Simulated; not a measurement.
# Tb2Zn4, PBE: a self-consistent calculation at fixed positions

Program: an electronic-structure code (development build), plane waves with its own PAW datasets. The cell matches entry 1539733 of the Crystallography Open Database, at 1.015 times its volume per atom.

## Input

Lengths are in Å, energies in eV and positions fractional. Keys for the starting density, mixing and convergence are left out.

```yaml
crystal:
  lattice:
    - [-2.25701245, 3.58850911, 3.81611967]
    - [2.25701245, -3.58850911, 3.81611967]
    - [2.25701245, 3.58850911, -3.81611967]
  atoms:
    - { symbol: Tb, position: [0.78, 0.53, 0.25], spin: 6.0 }
    - { symbol: Tb, position: [0.22, 0.47, 0.75], spin: 6.0 }
    - { symbol: Zn, position: [0.21, 0.166, 0.044] }
    - { symbol: Zn, position: [0.622, 0.166, 0.456] }
    - { symbol: Zn, position: [0.79, 0.834, 0.956] }
    - { symbol: Zn, position: [0.378, 0.834, 0.544] }
kpoints:
  mp_grid: { grid: [4, 5, 5], shift: [0.0, 0.0, 0.0] }
magnetization:
  spin_polarized: true
scf:
  occupations: { method: tetrahedron }
hamiltonian:
  pseudopotentials: { kind: paw }
  xc: pbe
basis:
  ecutwfc: 420
```

## Result

- Free energy: -33165.7835 eV per cell, -5527.6306 eV per atom (its zero depends on the PAW datasets)
- Valence electrons: 86
- k-points at the start of the run: 51 (the crystal's symmetry wasn't imposed)
- Spin: collinear
- Total spin moment of the cell: about 12.1 μB

Electrons near each atom are the smooth valence density's integral over a sphere (radii in Å: Tb 1.40, Zn 1.40). The spheres may overlap, only waves up to 11 Å⁻¹ are summed, and the values aren't ionic charges. The spin moments are the program's own, from other spheres that don't overlap.

| Atom | Electrons | Spin moment, μB |
|---|---|---|
| Tb 1 | 16.72 | 5.87 |
| Tb 2 | 16.72 | 5.87 |
| Zn 3 | 11.33 | 0.00 |
| Zn 4 | 11.34 | 0.01 |
| Zn 5 | 11.33 | 0.01 |
| Zn 6 | 11.34 | 0.00 |

Long-wave Fourier components of the smooth valence density, as its integral over the cell times exp(-iG·r), in electrons:

| h k l | d, Å | Re | Im |
|---|---|---|---|
| 0 1 -1 | 5.228 | 4.12 | 0.00 |
| 1 0 0 | 5.228 | -4.12 | 0.00 |
| 1 0 -1 | 3.885 | -7.53 | 0.00 |
| 0 1 0 | 3.885 | -7.53 | 0.00 |
| 1 1 -1 | 3.816 | 6.44 | 0.00 |
| 1 -1 1 | 3.588 | 5.56 | 0.00 |
| 0 2 -1 | 2.700 | 15.3 | 0.00 |
| 1 1 0 | 2.700 | -15.3 | 0.00 |
| 1 1 -2 | 2.700 | 15.3 | 0.00 |
| 2 0 -1 | 2.700 | -15.3 | 0.00 |
| 0 1 -2 | 2.636 | 33.6 | 0.00 |
| 1 -2 1 | 2.636 | 33.6 | 0.00 |
| 2 -1 0 | 2.636 | 33.6 | 0.00 |
| 1 0 1 | 2.636 | 33.6 | 0.00 |

This state isn't known to be the ground state. An open f shell has many self-consistent states, and a run often ends in a higher one.
